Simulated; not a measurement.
# GdGe3, r2SCAN with spin-orbit coupling: a self-consistent calculation at fixed positions

Program: an electronic-structure code (development build), plane waves with its own PAW datasets. The cell is a known structure type with other elements put in, at an estimated volume. It was generated, and needn't be a real material.

## Input

Lengths are in Å, energies in eV and positions fractional. Keys for the starting density, mixing and convergence are left out.

```yaml
crystal:
  lattice:
    - [4.2981, 0.0, 0.0]
    - [0.0, 4.2981, 0.0]
    - [0.0, 0.0, 4.2981]
  atoms:
    - { symbol: Gd, position: [0.0, 0.0, 0.0], spin: 7, spin_axis: [1.0, 0.0, 0.0] }
    - { symbol: Ge, position: [0.0, 0.5, 0.5] }
    - { symbol: Ge, position: [0.5, 0.0, 0.5] }
    - { symbol: Ge, position: [0.5, 0.5, 0.0] }
kpoints:
  mp_grid: { grid: [4, 4, 4], shift: [0.5, 0.5, 0.5] }
magnetization:
  noncollinear: true
  spin_orbit: true
scf:
  occupations: { method: fermi_dirac }
hamiltonian:
  pseudopotentials: { kind: paw_fr }
  xc: r2scan
basis:
  ecutwfc: 500
```

## Result

- Free energy: -22229.3273 eV per cell, -5557.3318 eV per atom (its zero depends on the PAW datasets)
- Energy extrapolated to zero smearing: -22229.2894 eV per cell
- Valence electrons: 60
- k-points at the start of the run: 6
- Spin: spinor wavefunctions
- Total spin moment of the cell: about (7.0, 0.0, 0.0) μB

Electrons near each atom are the smooth valence density's integral over a sphere (radii in Å: Gd 1.40, Ge 1.40). The spheres may overlap, only waves up to 11 Å⁻¹ are summed, and the values aren't ionic charges. The spin moments are the program's own, under a smooth weight round each atom that overlaps its neighbours', so an atom can show some of a neighbour's spin and they needn't add up to the total.

| Atom | Electrons | Spin moment (x, y, z), μB |
|---|---|---|
| Gd 1 | 15.84 | 6.68, 0.00, 0.00 |
| Ge 2 | 12.89 | -0.01, 0.00, 0.00 |
| Ge 3 | 12.89 | -0.01, 0.00, 0.00 |
| Ge 4 | 12.89 | -0.01, 0.00, 0.00 |

Long-wave Fourier components of the smooth valence density, as the integral over the cell of the density times exp(-iG·r), in electrons:

| h k l | d, Å | Re | Im |
|---|---|---|---|
| 0 0 1 | 4.298 | 1.90 | 0.00 |
| 0 1 0 | 4.298 | 1.90 | 0.00 |
| 1 0 0 | 4.298 | 1.90 | 0.00 |
| 0 1 1 | 3.039 | 0.69 | 0.00 |
| 0 1 -1 | 3.039 | 0.69 | 0.00 |
| 1 0 1 | 3.039 | 0.69 | 0.00 |
| 1 0 -1 | 3.039 | 0.69 | 0.00 |
| 1 1 0 | 3.039 | 0.69 | 0.00 |
| 1 -1 0 | 3.039 | 0.69 | 0.00 |
| 1 1 1 | 2.482 | 34.3 | 0.00 |
| 1 1 -1 | 2.482 | 34.3 | 0.00 |
| 1 -1 1 | 2.482 | 34.3 | 0.00 |
| 1 -1 -1 | 2.482 | 34.3 | 0.00 |
| 0 0 2 | 2.149 | 30.2 | 0.00 |

This state isn't known to be the ground state.
